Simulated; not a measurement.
# Si4Ag4Tb2, r2SCAN: a self-consistent calculation at fixed positions

Program: an electronic-structure code (development build), plane waves with its own PAW datasets. The cell is a known structure type with other elements put in, at an estimated volume. It was generated, and needn't be a real material.

## Input

Lengths are in Å, energies in eV and positions fractional. Keys for the starting density, mixing and convergence are left out.

```yaml
crystal:
  lattice:
    - [2.057235, 6.171706, -5.50720287]
    - [4.114471, 0.0, 0.0]
    - [-2.057235, 2.05723599, 5.50720287]
  atoms:
    - { symbol: Si, position: [0.311, 0.378, 0.067] }
    - { symbol: Si, position: [0.811, 0.378, 0.567] }
    - { symbol: Si, position: [0.189, 0.622, 0.433] }
    - { symbol: Si, position: [0.689, 0.622, 0.933] }
    - { symbol: Ag, position: [0.125, 0.25, 0.625] }
    - { symbol: Ag, position: [0.625, 0.25, 0.125] }
    - { symbol: Ag, position: [0.375, 0.75, 0.875] }
    - { symbol: Ag, position: [0.875, 0.75, 0.375] }
    - { symbol: Tb, position: [0.0, 0.0, 0.0], spin: 6.0 }
    - { symbol: Tb, position: [0.5, 0.0, 0.5], spin: 6.0 }
kpoints:
  mp_grid: { grid: [3, 5, 4], shift: [0.0, 0.0, 0.0] }
magnetization:
  spin_polarized: true
scf:
  occupations: { method: fermi_dirac, width: 0.1406 }
hamiltonian:
  pseudopotentials: { kind: paw }
  xc: r2scan
basis:
  ecutwfc: 500
```

## Result

- Free energy: -52888.9809 eV per cell, -5288.8981 eV per atom (its zero depends on the PAW datasets)
- Energy extrapolated to zero smearing: -52888.8381 eV per cell
- Valence electrons: 130
- k-points at the start of the run: 31
- Spin: collinear
- Total spin moment of the cell: about 11.9 μB

Electrons near each atom are the smooth valence density's integral over a sphere (radii in Å: Si 1.40, Ag 1.40, Tb 1.40). The spheres may overlap, only waves up to 11 Å⁻¹ are summed, and the values aren't ionic charges. The spin moments are the program's own, from other spheres that don't overlap.

| Atom | Electrons | Spin moment, μB |
|---|---|---|
| Si 1 | 3.49 | -0.03 |
| Si 2 | 3.49 | -0.03 |
| Si 3 | 3.49 | -0.03 |
| Si 4 | 3.49 | -0.03 |
| Ag 5 | 18.41 | -0.01 |
| Ag 6 | 18.41 | -0.01 |
| Ag 7 | 18.41 | -0.01 |
| Ag 8 | 18.41 | -0.01 |
| Tb 9 | 16.63 | 5.95 |
| Tb 10 | 16.63 | 5.95 |

Long-wave Fourier components of the smooth valence density, as its integral over the cell times exp(-iG·r), in electrons:

| h k l | d, Å | Re | Im |
|---|---|---|---|
| 1 0 -1 | 5.507 | -34.3 | 0.00 |
| 1 0 1 | 3.854 | 21.7 | 0.00 |
| 1 1 -1 | 3.854 | 21.7 | 0.00 |
| 0 1 0 | 3.854 | 21.7 | 0.00 |
| 2 0 0 | 3.854 | 21.7 | 0.00 |
| 1 -1 1 | 2.909 | -23.3 | 0.00 |
| 2 1 0 | 2.909 | -23.3 | 0.00 |
| 2 0 -2 | 2.754 | 65.2 | 0.00 |
| 0 0 2 | 2.739 | 23.4 | 0.00 |
| 2 1 -2 | 2.739 | 23.4 | 0.00 |
| 1 -1 -1 | 2.739 | 23.4 | 0.00 |
| 3 0 -1 | 2.739 | 23.4 | 0.00 |
| 0 1 -2 | 2.572 | 64.6 | 0.00 |
| 1 1 1 | 2.572 | 64.6 | 0.00 |

This state isn't known to be the ground state. An open f shell has many self-consistent states, and a run often ends in a higher one.
